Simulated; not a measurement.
# AuTi, PBE0: a self-consistent calculation at fixed positions

Program: an electronic-structure code (development build), plane waves with its own PAW datasets. The cell matches entry 1510312 of the Crystallography Open Database, at 0.975 times its volume per atom.

## Input

Lengths are in Å, energies in eV and positions fractional. Keys for the starting density, mixing and convergence are left out.

```yaml
crystal:
  lattice:
    - [3.226396, 0.0, 0.0]
    - [0.0, 3.226396, 0.0]
    - [0.0, 0.0, 3.226396]
  atoms:
    - { symbol: Au, position: [0.0, 0.0, 0.0] }
    - { symbol: Ti, position: [0.5, 0.5, 0.5] }
kpoints:
  mp_grid: { grid: [4, 4, 4], shift: [0, 0, 0] }
magnetization:
  spin_polarized: false
scf:
  occupations: { method: fermi_dirac }
hamiltonian:
  pseudopotentials: { kind: paw }
  xc: pbe0
basis:
  ecutwfc: 420
```

## Result

The hybrid ran on the mesh above. Its free energy and density were then corrected to a 6×6×6 mesh, by adding the change that a PBE run showed between the two meshes.

- Free energy: -15648.9605 eV per cell, -7824.4803 eV per atom (its zero depends on the PAW datasets)
- Valence electrons: 31
- k-points at the start of the run: 10
- Spin: not polarised

Electrons near each atom are the smooth valence density's integral over a sphere (radii in Å: Au 1.40, Ti 1.40). The spheres may overlap, only waves up to 11 Å⁻¹ are summed, and the values aren't ionic charges.

| Atom | Electrons |
|---|---|
| Au 1 | 18.08 |
| Ti 2 | 10.77 |

Long-wave Fourier components of the smooth valence density, as its integral over the cell times exp(-iG·r), in electrons:

| h k l | d, Å | Re | Im |
|---|---|---|---|
| 0 0 1 | 3.226 | 4.86 | 0.00 |
| 0 1 0 | 3.226 | 4.86 | 0.00 |
| 1 0 0 | 3.226 | 4.86 | 0.00 |
| 0 1 1 | 2.281 | 14.1 | 0.00 |
| 0 1 -1 | 2.281 | 14.1 | 0.00 |
| 1 0 1 | 2.281 | 14.1 | 0.00 |
| 1 0 -1 | 2.281 | 14.1 | 0.00 |
| 1 1 0 | 2.281 | 14.1 | 0.00 |
| 1 -1 0 | 2.281 | 14.1 | 0.00 |
| 1 1 1 | 1.863 | 1.74 | 0.00 |
| 1 1 -1 | 1.863 | 1.74 | 0.00 |
| 1 -1 1 | 1.863 | 1.74 | 0.00 |
| 1 -1 -1 | 1.863 | 1.74 | 0.00 |
| 0 0 2 | 1.613 | 7.95 | 0.00 |

This state isn't known to be the ground state.
